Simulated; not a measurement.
# Ce4Co2TaGe4, r2SCAN: a self-consistent calculation at fixed positions

Program: an electronic-structure code (development build), plane waves with its own PAW datasets. The cell is a known structure type with other elements put in, at an estimated volume. It was generated, and needn't be a real material.

## Input

Lengths are in Å, energies in eV and positions fractional. Keys for the starting density, mixing and convergence are left out.

```yaml
crystal:
  lattice:
    - [0.0, 4.274303, 0.0]
    - [7.853999, -2.137152, 0.0]
    - [2.155753, 0.0, -6.824336]
  atoms:
    - { symbol: Ce, position: [0.34577, 0.69154, 0.94263] }
    - { symbol: Ce, position: [0.65423, 0.30846, 0.05737] }
    - { symbol: Ce, position: [0.5891, 0.1782, 0.62048] }
    - { symbol: Ce, position: [0.4109, 0.8218, 0.37952] }
    - { symbol: Co, position: [0.21787, 0.43574, 0.3752] }
    - { symbol: Co, position: [0.78213, 0.56426, 0.6248] }
    - { symbol: Ta, position: [0.0, 0.0, 0.0] }
    - { symbol: Ge, position: [0.06687, 0.13374, 0.34539] }
    - { symbol: Ge, position: [0.93313, 0.86626, 0.65461] }
    - { symbol: Ge, position: [0.21158, 0.42316, 0.71979] }
    - { symbol: Ge, position: [0.78842, 0.57684, 0.28021] }
kpoints:
  mp_grid: { grid: [5, 3, 3], shift: [0.5, 0.0, 0.5] }
magnetization:
  spin_polarized: false
scf:
  occupations: { method: fermi_dirac }
  lower_state_search: standard
hamiltonian:
  pseudopotentials: { kind: paw }
  xc: r2scan
basis:
  ecutwfc: 500
```

## Result

- Free energy: -63782.7317 eV per cell, -5798.4302 eV per atom (its zero depends on the PAW datasets)
- Energy extrapolated to zero smearing: -63782.4339 eV per cell
- Valence electrons: 151
- k-points at the start of the run: 23
- Spin: not polarised

Electrons near each atom are the smooth valence density's integral over a sphere (radii in Å: Ce 1.40, Co 1.39, Ta 1.40, Ge 1.40). The spheres may overlap, only waves up to 11 Å⁻¹ are summed, and the values aren't ionic charges.

| Atom | Electrons |
|---|---|
| Ce 1 | 9.36 |
| Ce 2 | 9.36 |
| Ce 3 | 9.38 |
| Ce 4 | 9.38 |
| Co 5 | 16.84 |
| Co 6 | 16.84 |
| Ta 7 | 10.90 |
| Ge 8 | 13.23 |
| Ge 9 | 13.23 |
| Ge 10 | 13.22 |
| Ge 11 | 13.22 |

Long-wave Fourier components of the smooth valence density, as its integral over the cell times exp(-iG·r), in electrons:

| h k l | d, Å | Re | Im |
|---|---|---|---|
| 0 1 0 | 7.489 | -22.3 | 0.00 |
| 0 0 1 | 6.824 | -26.7 | 0.00 |
| 0 1 1 | 6.029 | 6.55 | 0.00 |
| 0 1 -1 | 4.424 | 21.5 | 0.00 |
| 1 0 0 | 4.110 | 21.0 | 0.00 |
| 1 -1 0 | 4.110 | 21.0 | 0.00 |
| 0 2 1 | 3.801 | -21.0 | 0.00 |
| 0 2 0 | 3.745 | 20.4 | 0.00 |
| 1 0 1 | 3.657 | -13.7 | 0.00 |
| 1 -1 -1 | 3.657 | -13.7 | 0.00 |
| 0 1 2 | 3.532 | 21.5 | 0.00 |
| 0 0 2 | 3.412 | -10.5 | 0.00 |
| 1 0 -1 | 3.399 | -0.43 | 0.00 |
| 1 -1 1 | 3.399 | -0.43 | 0.00 |

This state isn't known to be the ground state.
